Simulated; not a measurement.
# Fe2Ge2Sm2, PBE: a self-consistent calculation at fixed positions

Program: an electronic-structure code (development build), plane waves with its own PAW datasets. The cell is a known structure type with other elements put in, at an estimated volume. It was generated, and needn't be a real material.

## Input

Lengths are in Å, energies in eV and positions fractional. Keys for the starting density, mixing and convergence are left out.

```yaml
crystal:
  lattice:
    - [0.0, 4.03816259, 0.0]
    - [4.03816259, 0.0, 0.0]
    - [2.0190813, 2.0190813, -7.67339909]
  atoms:
    - { symbol: Fe, position: [0.5, 0.0, 0.0] }
    - { symbol: Fe, position: [0.0, 0.5, 0.0] }
    - { symbol: Ge, position: [0.134, 0.134, 0.732] }
    - { symbol: Ge, position: [0.866, 0.866, 0.268] }
    - { symbol: Sm, position: [0.323, 0.323, 0.354] }
    - { symbol: Sm, position: [0.677, 0.677, 0.646] }
kpoints:
  mp_grid: { grid: [5, 5, 3], shift: [0.5, 0.5, 0.5] }
magnetization:
  spin_polarized: true
scf:
  occupations: { method: fermi_dirac, width: 0.0351 }
hamiltonian:
  pseudopotentials: { kind: paw }
  xc: pbe
basis:
  ecutwfc: 420
```

## Result

- Free energy: -34040.5187 eV per cell, -5673.4198 eV per atom (its zero depends on the PAW datasets)
- Energy extrapolated to zero smearing: -34040.4803 eV per cell
- Valence electrons: 92
- k-points at the start of the run: 24
- Spin: collinear
- Total spin moment of the cell: about 17.5 μB

Electrons near each atom are the smooth valence density's integral over a sphere (radii in Å: Fe 1.40, Ge 1.40, Sm 1.40). The spheres may overlap, only waves up to 11 Å⁻¹ are summed, and the values aren't ionic charges. The spin moments are the program's own, from other spheres that don't overlap.

| Atom | Electrons | Spin moment, μB |
|---|---|---|
| Fe 1 | 15.10 | 2.95 |
| Fe 2 | 15.10 | 2.95 |
| Ge 3 | 13.02 | -0.07 |
| Ge 4 | 13.02 | -0.07 |
| Sm 5 | 13.79 | 5.51 |
| Sm 6 | 13.79 | 5.51 |

Long-wave Fourier components of the smooth valence density, as its integral over the cell times exp(-iG·r), in electrons:

| h k l | d, Å | Re | Im |
|---|---|---|---|
| 0 0 1 | 7.673 | 9.84 | 0.00 |
| 0 1 0 | 3.905 | 5.14 | 0.00 |
| 0 1 1 | 3.905 | 5.14 | 0.00 |
| 1 0 0 | 3.905 | 5.14 | 0.00 |
| 1 0 1 | 3.905 | 5.14 | 0.00 |
| 0 0 2 | 3.837 | -1.41 | 0.00 |
| 0 1 2 | 3.170 | 1.59 | 0.00 |
| 0 1 -1 | 3.170 | 1.59 | 0.00 |
| 1 0 2 | 3.170 | 1.59 | 0.00 |
| 1 0 -1 | 3.170 | 1.59 | 0.00 |
| 1 1 1 | 2.855 | 13.3 | 0.00 |
| 1 -1 0 | 2.855 | 13.3 | 0.00 |
| 1 1 0 | 2.676 | -32.6 | 0.00 |
| 1 1 2 | 2.676 | -32.6 | 0.00 |

This state isn't known to be the ground state. An open f shell has many self-consistent states, and a run often ends in a higher one.
